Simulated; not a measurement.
# BSb, a composed functional: a self-consistent calculation at fixed positions

Program: an electronic-structure code (development build), plane waves with its own PAW datasets. The cell is a known structure type with other elements put in, at an estimated volume, with no exact symmetry. It was generated, and needn't be a real material.

## Input

Lengths are in Å, energies in eV and positions fractional. Keys for the starting density, mixing and convergence are left out.

```yaml
crystal:
  lattice:
    - [-0.09497001, 2.55561173, 2.61922226]
    - [2.5722592, 0.03775587, 2.4864974]
    - [2.69221566, 2.54284332, -0.08220059]
  atoms:
    - { symbol: B, position: [0.076547, 0.081889, 0.968794] }
    - { symbol: Sb, position: [0.186701, 0.351891, 0.198029] }
kpoints:
  mp_grid: { grid: [6, 6, 6], shift: [0.5, 0.0, 0.0] }
magnetization:
  spin_polarized: false
scf:
  occupations: { method: cold, width: 0.1011 }
  lower_state_search: "off"
hamiltonian:
  pseudopotentials: { kind: paw }
  xc: { exchange: { rpbe: 0.52, b88: 0.48 }, correlation: pbe }
basis:
  ecutwfc: 420
```

## Result

- Free energy: -6652.8180 eV per cell, -3326.4090 eV per atom (its zero depends on the PAW datasets)
- Energy extrapolated to zero smearing: -6652.8179 eV per cell
- Valence electrons: 18
- k-points at the start of the run: 108
- Spin: not polarised

Electrons near each atom are the smooth valence density's integral over a sphere (radii in Å: B 1.15, Sb 1.40). The spheres may overlap, only waves up to 11 Å⁻¹ are summed, and the values aren't ionic charges.

| Atom | Electrons |
|---|---|
| B 1 | 3.18 |
| Sb 2 | 13.59 |

Long-wave Fourier components of the smooth valence density, as the integral over the cell of the density times exp(-iG·r), in electrons:

| h k l | d, Å | Re | Im |
|---|---|---|---|
| 1 0 0 | 3.090 | 4.85 | -9.06 |
| 0 0 1 | 3.068 | 4.40 | -8.26 |
| 1 1 1 | 2.950 | 0.32 | 7.65 |
| 0 1 0 | 2.891 | -3.91 | -7.61 |
| 0 1 1 | 2.673 | -6.51 | 2.09 |
| 1 1 0 | 2.587 | -6.97 | 0.95 |
| 1 0 1 | 2.530 | -4.72 | -5.36 |
| 1 0 -1 | 1.940 | 6.04 | 0.13 |
| 1 1 2 | 1.847 | 5.01 | 1.90 |
| 1 -1 0 | 1.827 | 3.00 | 4.55 |
| 2 1 1 | 1.827 | 4.70 | 2.13 |
| 0 1 -1 | 1.791 | 3.10 | -4.35 |
| 1 2 1 | 1.788 | 4.25 | -2.80 |
| 0 1 2 | 1.638 | 0.03 | 4.41 |

This state isn't known to be the ground state.
